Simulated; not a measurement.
# BiPd2Ba2, a composed functional: a self-consistent calculation at fixed positions

Program: an electronic-structure code (development build), plane waves with its own PAW datasets. The cell is a crystal's, with a point defect. It was generated, and needn't be a real material.

## Input

Lengths are in Å, energies in eV and positions fractional. Keys for the starting density, mixing and convergence are left out.

```yaml
crystal:
  lattice:
    - [2.391777, 4.137017, -0.013704]
    - [-2.388416, 4.135077, -0.017092]
    - [0.006407, -0.033627, 9.039233]
  atoms:
    - { symbol: Bi, position: [0.666357, 0.667231, 0.244985] }
    - { symbol: Pd, position: [0.020232, 0.980111, 0.999607] }
    - { symbol: Pd, position: [0.006633, 0.993168, 0.494945] }
    - { symbol: Ba, position: [0.326682, 0.329062, 0.25153] }
    - { symbol: Ba, position: [0.683742, 0.668743, 0.750154] }
kpoints:
  mp_grid: { grid: [4, 4, 2], shift: [0.5, 0.0, 0.5] }
magnetization:
  spin_polarized: false
scf:
  occupations: { method: cold, width: 0.0257 }
  lower_state_search: "off"
hamiltonian:
  pseudopotentials: { kind: paw }
  xc:
    exchange: { pbe: { weight: 1.0, kappa: 0.635, mu: 0.2238 } }
    correlation: pbe
basis:
  ecutwfc: 420
```

## Result

- Free energy: -38234.6334 eV per cell, -7646.9267 eV per atom (its zero depends on the PAW datasets)
- Energy extrapolated to zero smearing: -38234.6337 eV per cell
- Valence electrons: 71
- k-points at the start of the run: 16
- Spin: not polarised

Electrons near each atom are the smooth valence density's integral over a sphere (radii in Å: Bi 1.40, Pd 1.40, Ba 1.40). The spheres may overlap, only waves up to 11 Å⁻¹ are summed, and the values aren't ionic charges.

| Atom | Electrons |
|---|---|
| Bi 1 | 13.08 |
| Pd 2 | 17.04 |
| Pd 3 | 17.04 |
| Ba 4 | 7.67 |
| Ba 5 | 7.29 |

Long-wave Fourier components of the smooth valence density, as its integral over the cell times exp(-iG·r), in electrons:

| h k l | d, Å | Re | Im |
|---|---|---|---|
| 0 0 1 | 9.039 | 0.37 | -14.4 |
| 0 0 2 | 4.519 | 6.85 | 0.44 |
| 1 0 0 | 4.140 | 18.6 | 6.77 |
| 0 1 0 | 4.137 | 18.1 | 11.4 |
| 1 1 0 | 4.136 | 17.1 | -8.81 |
| 1 1 -1 | 3.772 | 0.42 | -4.74 |
| 0 1 -1 | 3.769 | -0.25 | -3.04 |
| 1 0 -1 | 3.768 | 0.06 | -5.70 |
| 1 0 1 | 3.761 | -0.50 | 3.99 |
| 0 1 1 | 3.755 | -0.18 | 5.88 |
| 1 1 1 | 3.750 | -0.69 | 4.02 |
| 1 1 -2 | 3.062 | 32.3 | 5.81 |
| 0 1 -2 | 3.059 | 30.5 | -6.01 |
| 1 0 -2 | 3.057 | 30.1 | -10.1 |

This state isn't known to be the ground state.
